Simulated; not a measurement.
# Mn10C4, a composed functional: a self-consistent calculation at fixed positions

Program: an electronic-structure code (development build), plane waves with its own PAW datasets. The cell is strained, with displaced atoms. It was generated, and needn't be a real material.

## Input

Lengths are in Å, energies in eV and positions fractional. Keys for the starting density, mixing and convergence are left out.

```yaml
crystal:
  lattice:
    - [-0.018477, 4.55664, 0.046509]
    - [5.832288, -2.301832, -0.104811]
    - [0.753627, -0.053976, -5.235135]
  atoms:
    - { symbol: Mn, position: [0.215986, 0.204355, 0.563019] }
    - { symbol: Mn, position: [0.007105, 0.813207, 0.960569] }
    - { symbol: Mn, position: [0.820455, 0.81784, 0.413452] }
    - { symbol: Mn, position: [0.030065, 0.204081, 0.083232] }
    - { symbol: Mn, position: [0.858604, 0.449257, 0.709746] }
    - { symbol: Mn, position: [0.384181, 0.551262, 0.810339] }
    - { symbol: Mn, position: [0.201272, 0.578127, 0.302987] }
    - { symbol: Mn, position: [0.607278, 0.460042, 0.204778] }
    - { symbol: Mn, position: [0.59124, 0.995727, 0.727248] }
    - { symbol: Mn, position: [0.424471, 0.994745, 0.244689] }
    - { symbol: C, position: [0.427933, 0.219317, 0.905366] }
    - { symbol: C, position: [0.18669, 0.77105, 0.589956] }
    - { symbol: C, position: [0.580571, 0.778312, 0.075974] }
    - { symbol: C, position: [0.828079, 0.223871, 0.416104] }
kpoints:
  mp_grid: { grid: [4, 3, 4], shift: [0.5, 0.0, 0.0] }
magnetization:
  spin_polarized: false
scf:
  occupations: { method: fermi_dirac }
  lower_state_search: "off"
hamiltonian:
  pseudopotentials: { kind: paw }
  xc: { exchange: r2scan, correlation: pbe }
basis:
  ecutwfc: 500
```

## Result

- Free energy: -40035.5558 eV per cell, -2859.6826 eV per atom (its zero depends on the PAW datasets)
- Energy extrapolated to zero smearing: -40035.2495 eV per cell
- Valence electrons: 166
- k-points at the start of the run: 24
- Spin: not polarised

Electrons near each atom are the smooth valence density's integral over a sphere (radii in Å: Mn 1.40, C 1.06). The spheres may overlap, only waves up to 11 Å⁻¹ are summed, and the values aren't ionic charges.

| Atom | Electrons |
|---|---|
| Mn 1 | 15.11 |
| Mn 2 | 15.03 |
| Mn 3 | 15.11 |
| Mn 4 | 15.07 |
| Mn 5 | 15.12 |
| Mn 6 | 15.24 |
| Mn 7 | 15.32 |
| Mn 8 | 15.16 |
| Mn 9 | 15.25 |
| Mn 10 | 15.32 |
| C 11 | 3.90 |
| C 12 | 3.96 |
| C 13 | 4.06 |
| C 14 | 3.92 |

Long-wave Fourier components of the smooth valence density, as its integral over the cell times exp(-iG·r), in electrons:

| h k l | d, Å | Re | Im |
|---|---|---|---|
| 0 1 0 | 5.752 | -2.89 | 2.73 |
| 0 0 1 | 5.223 | 0.30 | -4.88 |
| 1 -1 0 | 4.243 | 4.37 | 3.06 |
| 1 0 0 | 4.229 | 0.92 | -5.42 |
| 0 1 1 | 4.208 | 2.10 | -0.47 |
| 0 1 -1 | 3.597 | -6.24 | 4.07 |
| 1 -1 -1 | 3.423 | 6.88 | 3.36 |
| 1 0 1 | 3.351 | -3.03 | -0.90 |
| 1 0 -1 | 3.226 | 4.71 | -1.38 |
| 1 -1 1 | 3.177 | -0.59 | -6.79 |
| 1 -2 0 | 2.941 | -9.79 | 1.41 |
| 1 1 0 | 2.926 | -9.52 | 2.60 |
| 0 2 0 | 2.876 | 11.9 | 1.23 |
| 1 -2 -1 | 2.722 | -18.0 | -8.06 |

This state isn't known to be the ground state.
